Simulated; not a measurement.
# AgCrSe2, a composed functional: a self-consistent calculation at fixed positions

Program: an electronic-structure code (development build), plane waves with its own PAW datasets. The cell is strained, with displaced atoms. It was generated, and needn't be a real material.

## Input

Lengths are in Å, energies in eV and positions fractional. Keys for the starting density, mixing and convergence are left out.

```yaml
crystal:
  lattice:
    - [1.83559, 3.119138, -0.04057]
    - [-1.789926, 3.092774, -0.017565]
    - [-1.849333, 0.957666, 6.949052]
  atoms:
    - { symbol: Ag, position: [0.198269, 0.646781, 0.476387] }
    - { symbol: Cr, position: [0.971596, 0.004431, 0.006505] }
    - { symbol: Se, position: [0.24138, 0.471931, 0.833857] }
    - { symbol: Se, position: [0.716025, 0.544058, 0.193182] }
kpoints:
  mp_grid: { grid: [4, 4, 2], shift: [0, 0, 0] }
magnetization:
  spin_polarized: false
scf:
  occupations: { method: fermi_dirac }
hamiltonian:
  pseudopotentials: { kind: paw }
  xc: { preset: r2scan0, exx: 0.077 }
basis:
  ecutwfc: 500
```

## Result

The hybrid ran on the mesh above. Its free energy and density were then corrected to a 6×6×3 mesh, by adding the change that an r2SCAN run showed between the two meshes.

- Free energy: -21941.2421 eV per cell, -5485.3105 eV per atom (its zero depends on the PAW datasets)
- Valence electrons: 65
- k-points at the start of the run: 20
- Spin: not polarised

Electrons near each atom are the smooth valence density's integral over a sphere (radii in Å: Ag 1.40, Cr 1.40, Se 1.40). The spheres may overlap, only waves up to 11 Å⁻¹ are summed, and the values aren't ionic charges.

| Atom | Electrons |
|---|---|
| Ag 1 | 17.98 |
| Cr 2 | 13.67 |
| Se 3 | 15.34 |
| Se 4 | 15.28 |

Long-wave Fourier components of the smooth valence density, as its integral over the cell times exp(-iG·r), in electrons:

| h k l | d, Å | Re | Im |
|---|---|---|---|
| 0 0 1 | 6.946 | 8.10 | -4.14 |
| 0 0 2 | 3.473 | 8.59 | 5.75 |
| 1 0 0 | 3.106 | 11.8 | -10.8 |
| 1 1 0 | 3.080 | 13.5 | 11.8 |
| 0 1 1 | 3.078 | 14.1 | -9.01 |
| 1 0 -1 | 3.033 | -13.1 | 10.2 |
| 0 1 0 | 2.980 | -19.4 | 10.8 |
| 1 1 1 | 2.961 | -16.9 | -10.2 |
| 1 1 -1 | 2.689 | 17.2 | -4.07 |
| 0 1 2 | 2.673 | 14.7 | 2.38 |
| 1 0 1 | 2.672 | 20.6 | 12.3 |
| 1 0 -2 | 2.538 | -4.93 | -13.1 |
| 0 1 -1 | 2.491 | 1.55 | -9.83 |
| 1 1 2 | 2.468 | -1.42 | 12.0 |

This state isn't known to be the ground state.
